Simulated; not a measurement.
# Y2Na2S4, PBE: a self-consistent calculation at fixed positions

Program: an electronic-structure code (development build), plane waves with its own PAW datasets. The cell is strained, with displaced atoms. It was generated, and needn't be a real material.

## Input

Lengths are in Å, energies in eV and positions fractional. Keys for the starting density, mixing and convergence are left out.

```yaml
crystal:
  lattice:
    - [5.92265, 3.415777, 0.0212]
    - [-1.974284, 3.415893, 0.003149]
    - [-1.959158, 1.153443, 6.567932]
  atoms:
    - { symbol: "Y", position: [0.218798, 0.256834, 0.507673] }
    - { symbol: "Y", position: [0.741692, 0.763424, 0.494621] }
    - { symbol: Na, position: [0.016032, 0.074891, 0.971686] }
    - { symbol: Na, position: [0.506826, 0.478329, 0.019628] }
    - { symbol: S, position: [0.130416, 0.647866, 0.750919] }
    - { symbol: S, position: [0.6339, 0.100575, 0.731062] }
    - { symbol: S, position: [0.392959, 0.875286, 0.222073] }
    - { symbol: S, position: [0.931543, 0.432839, 0.274102] }
kpoints:
  mp_grid: { grid: [3, 5, 3], shift: [0.0, 0.5, 0.5] }
magnetization:
  spin_polarized: false
scf:
  occupations: { method: fermi_dirac }
  lower_state_search: "off"
hamiltonian:
  pseudopotentials: { kind: paw }
  xc: pbe
basis:
  ecutwfc: 420
```

## Result

- Free energy: -14291.8378 eV per cell, -1786.4797 eV per atom (its zero depends on the PAW datasets)
- Energy extrapolated to zero smearing: -14291.8378 eV per cell
- Valence electrons: 64
- k-points at the start of the run: 23
- Spin: not polarised

Electrons near each atom are the smooth valence density's integral over a sphere (radii in Å: Y 1.40, Na 1.40, S 1.32). The spheres may overlap, only waves up to 11 Å⁻¹ are summed, and the values aren't ionic charges.

| Atom | Electrons |
|---|---|
| Y 1 | 9.00 |
| Y 2 | 8.83 |
| Na 3 | 8.37 |
| Na 4 | 8.37 |
| S 5 | 5.44 |
| S 6 | 5.39 |
| S 7 | 5.35 |
| S 8 | 5.52 |

Long-wave Fourier components of the smooth valence density, as its integral over the cell times exp(-iG·r), in electrons:

| h k l | d, Å | Re | Im |
|---|---|---|---|
| 1 0 0 | 6.743 | 1.96 | -1.36 |
| 0 0 1 | 6.570 | -2.20 | 0.66 |
| 1 0 -1 | 5.149 | -1.96 | -3.82 |
| 1 0 1 | 4.360 | -2.17 | 0.25 |
| 0 1 1 | 3.780 | 0.86 | 0.34 |
| 0 1 0 | 3.777 | -0.43 | -2.41 |
| 2 0 0 | 3.372 | 4.78 | -5.76 |
| 1 -1 -1 | 3.367 | 2.58 | -1.38 |
| 1 1 0 | 3.363 | -1.22 | -3.09 |
| 0 0 2 | 3.285 | 12.6 | -0.31 |
| 1 1 1 | 3.232 | 13.5 | -0.14 |
| 1 -1 0 | 3.232 | 12.2 | 4.04 |
| 2 0 -1 | 3.224 | 12.6 | 4.33 |
| 1 0 -2 | 3.166 | 1.13 | -5.71 |

This state isn't known to be the ground state.
